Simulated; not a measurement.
# Pt2Cs4Cl12, PBE: a self-consistent calculation at fixed positions

Program: an electronic-structure code (development build), plane waves with its own PAW datasets. The cell is a slab in vacuum. It was generated, and needn't be a real material.

## Input

Lengths are in Å, energies in eV and positions fractional. Keys for the starting density, mixing and convergence are left out.

```yaml
crystal:
  lattice:
    - [7.367082, 0.0, 0.0]
    - [3.668238, -6.487676, 0.0]
    - [0.0, 0.0, 25.83633766]
  atoms:
    - { symbol: Pt, position: [0.154622, 0.1745, 0.38475522] }
    - { symbol: Pt, position: [0.482812, 0.484813, 0.61812426] }
    - { symbol: Cs, position: [0.4904, 0.489056, 0.44166115] }
    - { symbol: Cs, position: [0.822073, 0.819813, 0.671006] }
    - { symbol: Cs, position: [0.820917, 0.830036, 0.328994] }
    - { symbol: Cs, position: [0.166959, 0.142947, 0.55841795] }
    - { symbol: Cl, position: [0.99262, 0.465464, 0.4346011] }
    - { symbol: Cl, position: [0.327739, 0.781771, 0.66842111] }
    - { symbol: Cl, position: [0.313323, 0.322735, 0.33364918] }
    - { symbol: Cl, position: [0.639287, 0.638584, 0.56150474] }
    - { symbol: Cl, position: [0.324117, 0.85664, 0.33130158] }
    - { symbol: Cl, position: [0.640943, 0.171357, 0.56136199] }
    - { symbol: Cl, position: [0.004836, 0.005101, 0.4367523] }
    - { symbol: Cl, position: [0.320102, 0.334044, 0.66840838] }
    - { symbol: Cl, position: [0.464671, 0.000866, 0.4364859] }
    - { symbol: Cl, position: [0.783987, 0.328574, 0.66720549] }
    - { symbol: Cl, position: [0.862445, 0.31564, 0.33489207] }
    - { symbol: Cl, position: [0.18013, 0.634981, 0.56085738] }
kpoints:
  mp_grid: { grid: [3, 3, 1], shift: [0.5, 0.5, 0.0] }
magnetization:
  spin_polarized: false
scf:
  occupations: { method: methfessel_paxton, width: 0.0801 }
  lower_state_search: "off"
hamiltonian:
  pseudopotentials: { kind: paw }
  xc: pbe
efield:
  axis: 3
  dipole_correction: true
  amplitude: 0.23
basis:
  ecutwfc: 420
```

## Result

- Free energy: -60705.3214 eV per cell, -3372.5179 eV per atom (its zero depends on the PAW datasets)
- Energy extrapolated to zero smearing: -60705.3214 eV per cell
- Valence electrons: 156
- k-points at the start of the run: 5
- Spin: not polarised

Electrons near each atom are the smooth valence density's integral over a sphere (radii in Å: Pt 1.40, Cs 1.40, Cl 1.28). The spheres may overlap, only waves up to 11 Å⁻¹ are summed, and the values aren't ionic charges.

| Atom | Electrons |
|---|---|
| Pt 1 | 17.01 |
| Pt 2 | 16.90 |
| Cs 3 | 6.68 |
| Cs 4 | 6.68 |
| Cs 5 | 6.68 |
| Cs 6 | 6.68 |
| Cl 7 | 6.24 |
| Cl 8 | 6.21 |
| Cl 9 | 6.19 |
| Cl 10 | 6.16 |
| Cl 11 | 6.16 |
| Cl 12 | 6.15 |
| Cl 13 | 6.16 |
| Cl 14 | 6.17 |
| Cl 15 | 6.19 |
| Cl 16 | 6.22 |
| Cl 17 | 6.26 |
| Cl 18 | 6.17 |

Long-wave Fourier components of the smooth valence density, as the integral over the cell of the density times exp(-iG·r), in electrons:

| h k l | d, Å | Re | Im |
|---|---|---|---|
| 0 0 1 | 25.836 | -111 | -0.11 |
| 0 0 2 | 12.918 | 15.0 | 0.63 |
| 0 0 3 | 8.612 | 52.0 | -1.27 |
| 0 1 0 | 6.488 | -9.87 | -18.0 |
| 0 0 4 | 6.459 | -52.8 | 1.25 |
| 1 0 0 | 6.413 | -8.65 | -17.7 |
| 1 1 0 | 6.400 | 9.12 | -12.7 |
| 0 1 1 | 6.292 | -2.46 | -4.42 |
| 0 1 -1 | 6.292 | 17.6 | 33.6 |
| 1 0 1 | 6.224 | -1.89 | -5.69 |
| 1 0 -1 | 6.224 | 15.6 | 33.7 |
| 1 1 1 | 6.212 | -22.3 | 30.1 |
| 1 1 -1 | 6.212 | 7.43 | -8.80 |
| 0 1 2 | 5.798 | 12.6 | 20.5 |

This state isn't known to be the ground state.
